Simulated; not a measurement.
# Mn2, LDA: a self-consistent calculation at fixed positions

Program: an electronic-structure code (development build), plane waves with its own PAW datasets. The cell is a known structure type with other elements put in, at an estimated volume. It was generated, and needn't be a real material.

## Input

Lengths are in Å, energies in eV and positions fractional. Keys for the starting density, mixing and convergence are left out.

```yaml
crystal:
  lattice:
    - [3.07896061, -0.01685367, 0.04111262]
    - [-0.06650905, 3.07073133, 0.02844046]
    - [0.03108845, 0.01284387, 3.12802343]
  atoms:
    - { symbol: Mn, position: [0.014490775, 0.0037189, 0.012154354], spin: 2.84, spin_axis: [0.0, 0.0, 1.0] }
    - { symbol: Mn, position: [0.495295687, 0.487584195, 0.511320252], spin: 2.84, spin_axis: [0.86603, 0.0, -0.5] }
kpoints:
  mp_grid: { grid: [6, 6, 6], shift: [0.5, 0.0, 0.5] }
magnetization:
  noncollinear: true
  spin_orbit: false
scf:
  occupations: { method: fermi_dirac, width: 0.1355 }
hamiltonian:
  pseudopotentials: { kind: paw }
  xc: lda
basis:
  ecutwfc: 420
```

## Result

The moments were held by a constraint that the input above leaves out: spin_locking {"lock_directions": true}.

- Free energy: -7681.0531 eV per cell, -3840.5266 eV per atom (its zero depends on the PAW datasets)
- Energy extrapolated to zero smearing: -7680.9411 eV per cell
- Valence electrons: 30
- k-points at the start of the run: 108
- Spin: spinor wavefunctions
- Total spin moment of the cell: about (2.5, 0.0, 1.5) μB

Electrons near each atom are the smooth valence density's integral over a sphere (radii in Å: Mn 1.40). The spheres may overlap, only waves up to 11 Å⁻¹ are summed, and the values aren't ionic charges. The spin moments are the program's own, under a smooth weight round each atom that overlaps its neighbours', so an atom can show some of a neighbour's spin and they needn't add up to the total.

| Atom | Electrons | Spin moment (x, y, z), μB |
|---|---|---|
| Mn 1 | 14.35 | 0.03, 0.00, 2.68 |
| Mn 2 | 14.35 | 2.34, 0.00, -1.31 |

Long-wave Fourier components of the smooth valence density, as its integral over the cell times exp(-iG·r), in electrons:

| h k l | d, Å | Re | Im |
|---|---|---|---|
| 0 0 1 | 3.127 | 0.00 | -0.06 |
| 1 0 0 | 3.077 | -0.04 | -1.28 |
| 0 1 0 | 3.070 | 0.03 | -1.08 |
| 1 0 1 | 2.220 | 16.4 | -1.72 |
| 0 1 1 | 2.206 | 16.3 | -0.76 |
| 1 -1 0 | 2.204 | 16.3 | -0.95 |
| 0 1 -1 | 2.176 | 16.1 | 1.63 |
| 1 0 -1 | 2.168 | 16.1 | 0.69 |
| 1 1 0 | 2.144 | 15.9 | -0.05 |
| 1 -1 1 | 1.807 | -0.02 | -0.16 |
| 1 -1 -1 | 1.795 | 0.00 | -0.09 |
| 1 1 1 | 1.790 | -0.12 | -1.49 |
| 1 1 -1 | 1.747 | 0.10 | -1.38 |
| 0 0 2 | 1.563 | 11.0 | -1.63 |
